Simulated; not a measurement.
# Cs4O6N2, r2SCAN: a self-consistent calculation at fixed positions

Program: an electronic-structure code (development build), plane waves with its own PAW datasets. The cell is disordered. It was generated, and needn't be a real material.

## Input

Lengths are in Å, energies in eV and positions fractional. Keys for the starting density, mixing and convergence are left out.

```yaml
crystal:
  lattice:
    - [5.733906, 0.438632, -0.697203]
    - [-1.535299, 6.765756, 0.22855]
    - [-0.42792, 0.629466, 5.77205]
  atoms:
    - { symbol: Cs, position: [0.958064, 0.197658, 0.581461] }
    - { symbol: Cs, position: [0.704737, 0.918975, 0.086237] }
    - { symbol: Cs, position: [0.347531, 0.302362, 0.133655] }
    - { symbol: Cs, position: [0.223737, 0.708495, 0.441069] }
    - { symbol: O, position: [0.870998, 0.80528, 0.622096] }
    - { symbol: O, position: [0.620811, 0.581221, 0.90397] }
    - { symbol: O, position: [0.539918, 0.471356, 0.663994] }
    - { symbol: O, position: [0.612995, 0.583112, 0.363833] }
    - { symbol: O, position: [0.517169, 0.238534, 0.621462] }
    - { symbol: O, position: [0.789939, 0.473188, 0.246322] }
    - { symbol: "N", position: [0.319532, 0.96974, 0.754456] }
    - { symbol: "N", position: [0.135187, 0.94697, 0.958598] }
kpoints:
  mp_grid: { grid: [3, 3, 3], shift: [0.0, 0.0, 0.0] }
magnetization:
  spin_polarized: false
scf:
  occupations: { method: tetrahedron }
  lower_state_search: "off"
hamiltonian:
  pseudopotentials: { kind: paw }
  xc: r2scan
basis:
  ecutwfc: 500
```

## Result

- Free energy: -26902.4088 eV per cell, -2241.8674 eV per atom (its zero depends on the PAW datasets)
- Valence electrons: 82
- k-points at the start of the run: 14
- Spin: not polarised

Electrons near each atom are the smooth valence density's integral over a sphere (radii in Å: Cs 1.40, O 0.95, N 1.02). The spheres may overlap, only waves up to 11 Å⁻¹ are summed, and the values aren't ionic charges.

| Atom | Electrons |
|---|---|
| Cs 1 | 6.80 |
| Cs 2 | 6.77 |
| Cs 3 | 6.77 |
| Cs 4 | 6.77 |
| O 5 | 5.34 |
| O 6 | 5.38 |
| O 7 | 5.39 |
| O 8 | 5.41 |
| O 9 | 5.42 |
| O 10 | 5.42 |
| N 11 | 4.40 |
| N 12 | 4.44 |

Long-wave Fourier components of the smooth valence density, as its integral over the cell times exp(-iG·r), in electrons:

| h k l | d, Å | Re | Im |
|---|---|---|---|
| 0 1 0 | 6.805 | -5.38 | 2.82 |
| 0 0 1 | 5.674 | -7.17 | 4.34 |
| 1 0 0 | 5.650 | -10.9 | 7.75 |
| 0 1 1 | 4.668 | 8.15 | 9.53 |
| 1 -1 0 | 4.640 | 17.4 | -14.2 |
| 1 0 -1 | 4.380 | -5.49 | 0.60 |
| 1 1 0 | 4.104 | 8.88 | -5.79 |
| 0 1 -1 | 4.102 | 5.08 | -7.31 |
| 1 -1 -1 | 4.066 | -0.21 | -3.19 |
| 1 0 1 | 3.710 | 1.22 | -3.65 |
| 0 2 0 | 3.403 | 3.95 | 2.33 |
| 1 1 -1 | 3.392 | -4.76 | -8.70 |
| 1 1 1 | 3.262 | -8.01 | 1.21 |
| 1 -1 1 | 3.252 | 8.15 | 4.37 |

This state isn't known to be the ground state.
